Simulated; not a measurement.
# F6TiRb2K, PBE: a self-consistent calculation at fixed positions

Program: an electronic-structure code (development build), plane waves with its own PAW datasets. The cell is strained, with displaced atoms. It was generated, and needn't be a real material.

## Input

Lengths are in Å, energies in eV and positions fractional. Keys for the starting density, mixing and convergence are left out.

```yaml
crystal:
  lattice:
    - [0.037352, 4.30817, 4.388732]
    - [4.41775, 0.011044, 4.41504]
    - [4.39852, 4.315249, 0.030274]
  atoms:
    - { symbol: F, position: [0.792738, 0.196077, 0.215216] }
    - { symbol: F, position: [0.217692, 0.794084, 0.221287] }
    - { symbol: F, position: [0.219389, 0.768186, 0.805527] }
    - { symbol: F, position: [0.764444, 0.221729, 0.79909] }
    - { symbol: F, position: [0.221251, 0.238163, 0.756751] }
    - { symbol: F, position: [0.784132, 0.787729, 0.219602] }
    - { symbol: Ti, position: [0.015085, 0.01803, 0.973466] }
    - { symbol: Rb, position: [0.23268, 0.223718, 0.261482] }
    - { symbol: Rb, position: [0.765713, 0.71346, 0.751417] }
    - { symbol: K, position: [0.511605, 0.513769, 0.484117] }
kpoints:
  mp_grid: { grid: [4, 4, 4], shift: [0.0, 0.0, 0.5] }
magnetization:
  spin_polarized: false
scf:
  occupations: { method: fermi_dirac }
  lower_state_search: "off"
hamiltonian:
  pseudopotentials: { kind: paw }
  xc: pbe
basis:
  ecutwfc: 420
```

## Result

- Free energy: -15435.0028 eV per cell, -1543.5003 eV per atom (its zero depends on the PAW datasets)
- Energy extrapolated to zero smearing: -15434.8717 eV per cell
- Valence electrons: 81
- k-points at the start of the run: 32
- Spin: not polarised

Electrons near each atom are the smooth valence density's integral over a sphere (radii in Å: F 0.96, Ti 1.40, Rb 1.40, K 1.40). The spheres may overlap, only waves up to 11 Å⁻¹ are summed, and the values aren't ionic charges.

| Atom | Electrons |
|---|---|
| F 1 | 6.76 |
| F 2 | 6.75 |
| F 3 | 6.76 |
| F 4 | 6.77 |
| F 5 | 6.76 |
| F 6 | 6.73 |
| Ti 7 | 12.49 |
| Rb 8 | 7.46 |
| Rb 9 | 7.46 |
| K 10 | 7.97 |

Long-wave Fourier components of the smooth valence density, as the integral over the cell of the density times exp(-iG·r), in electrons:

| h k l | d, Å | Re | Im |
|---|---|---|---|
| 1 1 1 | 5.065 | 10.9 | -0.21 |
| 0 1 0 | 5.048 | 9.98 | -0.47 |
| 0 0 1 | 5.019 | 10.4 | 0.48 |
| 1 0 0 | 5.008 | 11.3 | -0.40 |
| 0 1 1 | 4.389 | 18.2 | -3.37 |
| 1 1 0 | 4.386 | 17.2 | -3.10 |
| 1 0 1 | 4.306 | 17.2 | 0.74 |
| 1 2 1 | 3.123 | 11.8 | -0.14 |
| 1 0 -1 | 3.083 | 11.5 | -0.37 |
| 1 1 2 | 3.080 | 12.5 | 4.52 |
| 2 1 1 | 3.074 | 11.2 | -0.17 |
| 0 1 -1 | 3.072 | 10.9 | 2.55 |
| 1 -1 0 | 3.067 | 11.8 | -0.29 |
| 1 2 2 | 2.655 | -0.77 | -0.56 |

This state isn't known to be the ground state.
